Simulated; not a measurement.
# PdTa, r2SCAN: a self-consistent calculation at fixed positions

Program: an electronic-structure code (development build), plane waves with its own PAW datasets. The system is an isolated atom, molecule or cluster in a periodic box.

## Input

Lengths are in Å, energies in eV and positions fractional. Keys for the starting density, mixing and convergence are left out.

```yaml
crystal:
  lattice:
    - [8.897834, 0.0, 0.0]
    - [0.0, 11.510119, 0.0]
    - [0.0, 0.0, 10.51041]
  atoms:
    - { symbol: Pd, position: [0.492063362, 0.381779912, 0.427597018], spin: 2.0 }
    - { symbol: Ta, position: [0.507936638, 0.618220088, 0.572402982], spin: 3.0 }
kpoints:
  mp_grid: { grid: [1, 1, 1], shift: [0.0, 0.0, 0.0] }
magnetization:
  spin_polarized: true
scf:
  occupations: { method: fermi_dirac, width: 0.0201 }
hamiltonian:
  pseudopotentials: { kind: paw }
  xc: r2scan
basis:
  ecutwfc: 500
```

## Result

- Free energy: -16919.5751 eV per cell, -8459.7876 eV per atom (its zero depends on the PAW datasets)
- Energy extrapolated to zero smearing: -16919.5751 eV per cell
- Valence electrons: 31
- k-points at the start of the run: 1
- Spin: collinear
- Total spin moment of the cell: about 3.0 μB

Electrons near each atom are the smooth valence density's integral over a sphere (radii in Å: Pd 1.40, Ta 1.40). The spheres may overlap, only waves up to 11 Å⁻¹ are summed, and the values aren't ionic charges. The spin moments are the program's own, from other spheres that don't overlap.

| Atom | Electrons | Spin moment, μB |
|---|---|---|
| Pd 1 | 16.99 | -0.09 |
| Ta 2 | 10.75 | 2.32 |

Long-wave Fourier components of the smooth valence density, as its integral over the cell times exp(-iG·r), in electrons:

| h k l | d, Å | Re | Im |
|---|---|---|---|
| 0 1 0 | 11.510 | -22.0 | -3.60 |
| 0 0 1 | 10.510 | -26.5 | -2.34 |
| 1 0 0 | 8.898 | -28.8 | -0.27 |
| 0 1 1 | 7.761 | 10.6 | 5.10 |
| 0 1 -1 | 7.761 | 27.1 | 1.52 |
| 1 1 0 | 7.040 | 19.6 | 3.89 |
| 1 -1 0 | 7.040 | 21.4 | -3.48 |
| 1 0 1 | 6.791 | 24.1 | 2.63 |
| 1 0 -1 | 6.791 | 25.3 | -2.14 |
| 1 1 1 | 5.849 | -8.60 | -5.27 |
| 1 1 -1 | 5.849 | -24.9 | -1.82 |
| 1 -1 1 | 5.849 | -25.7 | 1.30 |
| 1 -1 -1 | 5.849 | -11.0 | 5.06 |
| 0 2 0 | 5.755 | 2.52 | 5.57 |

This state isn't known to be the ground state.
